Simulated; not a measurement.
# Zn2AuCu, r2SCAN +U: a self-consistent calculation at fixed positions

Program: an electronic-structure code (development build), plane waves with its own PAW datasets. The cell is strained, with displaced atoms. It was generated, and needn't be a real material.

## Input

Lengths are in Å, energies in eV and positions fractional. Keys for the starting density, mixing and convergence are left out.

```yaml
crystal:
  lattice:
    - [0.066506, 3.07279, 3.009209]
    - [3.168452, 0.040736, 3.034979]
    - [3.192277, 3.122387, 0.01691]
  atoms:
    - { symbol: Zn, position: [0.262835, 0.234944, 0.242397] }
    - { symbol: Zn, position: [0.754772, 0.752639, 0.746646] }
    - { symbol: Au, position: [0.008635, 0.99299, 0.988836] }
    - { symbol: Cu, position: [0.505468, 0.509643, 0.495702] }
kpoints:
  mp_grid: { grid: [5, 5, 5], shift: [0.0, 0.5, 0.0] }
magnetization:
  spin_polarized: false
scf:
  occupations: { method: gaussian, width: 0.051 }
  lower_state_search: "off"
hamiltonian:
  pseudopotentials: { kind: paw }
  xc: r2scan
  hubbard:
    projectors: all-electron-ortho-atomic
    sites: [{ species: Cu, l: d, u_eff: 6.07 }]
basis:
  ecutwfc: 500
```

## Result

- Free energy: -26446.3081 eV per cell, -6611.5770 eV per atom (its zero depends on the PAW datasets)
- Energy extrapolated to zero smearing: -26446.3072 eV per cell
- Valence electrons: 62
- k-points at the start of the run: 63
- Spin: not polarised

Electrons near each atom are the smooth valence density's integral over a sphere (radii in Å: Zn 1.40, Au 1.40, Cu 1.40). The spheres may overlap, only waves up to 11 Å⁻¹ are summed, and the values aren't ionic charges.

| Atom | Electrons |
|---|---|
| Zn 1 | 11.37 |
| Zn 2 | 11.37 |
| Au 3 | 18.02 |
| Cu 4 | 18.52 |

Eigenvalues of the Hubbard occupation matrices (for one spin):

- Cu 4 3d: 0.99 0.99 0.99 0.99 0.99

Long-wave Fourier components of the smooth valence density, as the integral over the cell of the density times exp(-iG·r), in electrons:

| h k l | d, Å | Re | Im |
|---|---|---|---|
| 1 1 1 | 3.600 | -3.04 | 1.86 |
| 0 0 1 | 3.574 | -2.05 | 0.53 |
| 0 1 0 | 3.540 | -1.27 | 1.58 |
| 1 0 0 | 3.500 | -2.82 | -0.16 |
| 0 1 1 | 3.146 | 9.84 | -0.38 |
| 1 0 1 | 3.076 | 9.67 | 0.44 |
| 1 1 0 | 3.013 | 9.46 | -1.24 |
| 1 1 2 | 2.232 | 34.5 | 1.30 |
| 1 2 1 | 2.191 | 33.8 | 0.05 |
| 1 -1 0 | 2.168 | 33.6 | -1.74 |
| 1 0 -1 | 2.161 | 33.5 | -2.94 |
| 0 1 -1 | 2.156 | 33.5 | -1.20 |
| 2 1 1 | 2.149 | 33.4 | -1.69 |
| 1 2 2 | 1.908 | -3.23 | 2.37 |

This state isn't known to be the ground state.
